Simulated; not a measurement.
# I4Tl2Ag2, r2SCAN: a self-consistent calculation at fixed positions

Program: an electronic-structure code (development build), plane waves with its own PAW datasets. The cell is disordered. It was generated, and needn't be a real material.

## Input

Lengths are in Å, energies in eV and positions fractional. Keys for the starting density, mixing and convergence are left out.

```yaml
crystal:
  lattice:
    - [6.255158, -0.793239, 0.398591]
    - [-0.775487, 7.574848, -1.220226]
    - [-0.568713, -1.21006, 6.38392]
  atoms:
    - { symbol: I, position: [0.331363, 0.863589, 0.975187] }
    - { symbol: I, position: [0.727796, 0.919896, 0.312104] }
    - { symbol: I, position: [0.013357, 0.49356, 0.654511] }
    - { symbol: I, position: [0.582016, 0.632291, 0.57924] }
    - { symbol: Tl, position: [0.752196, 0.136985, 0.84175] }
    - { symbol: Tl, position: [0.151174, 0.212141, 0.23105] }
    - { symbol: Ag, position: [0.98569, 0.578555, 0.184307] }
    - { symbol: Ag, position: [0.459944, 0.473551, 0.985621] }
kpoints:
  mp_grid: { grid: [3, 3, 3], shift: [0.5, 0.0, 0.5] }
magnetization:
  spin_polarized: false
scf:
  occupations: { method: fermi_dirac }
  lower_state_search: "off"
hamiltonian:
  pseudopotentials: { kind: paw }
  xc: r2scan
basis:
  ecutwfc: 500
```

## Result

- Free energy: -68235.4387 eV per cell, -8529.4298 eV per atom (its zero depends on the PAW datasets)
- Energy extrapolated to zero smearing: -68235.3707 eV per cell
- Valence electrons: 132
- k-points at the start of the run: 14
- Spin: not polarised

Electrons near each atom are the smooth valence density's integral over a sphere (radii in Å: I 1.40, Tl 1.40, Ag 1.40). The spheres may overlap, only waves up to 11 Å⁻¹ are summed, and the values aren't ionic charges.

| Atom | Electrons |
|---|---|
| I 1 | 15.10 |
| I 2 | 15.07 |
| I 3 | 15.07 |
| I 4 | 15.07 |
| Tl 5 | 11.15 |
| Tl 6 | 11.18 |
| Ag 7 | 17.77 |
| Ag 8 | 17.78 |

Long-wave Fourier components of the smooth valence density, as its integral over the cell times exp(-iG·r), in electrons:

| h k l | d, Å | Re | Im |
|---|---|---|---|
| 0 1 0 | 7.058 | -24.7 | 15.4 |
| 0 0 1 | 6.139 | 18.6 | -7.85 |
| 1 0 0 | 6.122 | -0.47 | 7.09 |
| 0 1 -1 | 5.679 | -1.10 | 5.47 |
| 1 -1 0 | 5.321 | -4.84 | 19.5 |
| 1 0 -1 | 4.531 | -8.80 | -5.70 |
| 1 -1 1 | 4.438 | -11.9 | -22.5 |
| 1 0 1 | 4.162 | -12.8 | -34.2 |
| 1 1 0 | 4.146 | -12.1 | -2.60 |
| 0 1 1 | 4.009 | 5.65 | -14.8 |
| 1 1 -1 | 3.934 | 12.5 | -17.9 |
| 1 -1 -1 | 3.702 | -8.16 | 1.41 |
| 0 2 -1 | 3.636 | 1.40 | 9.07 |
| 0 2 0 | 3.529 | 27.5 | -7.96 |

This state isn't known to be the ground state.
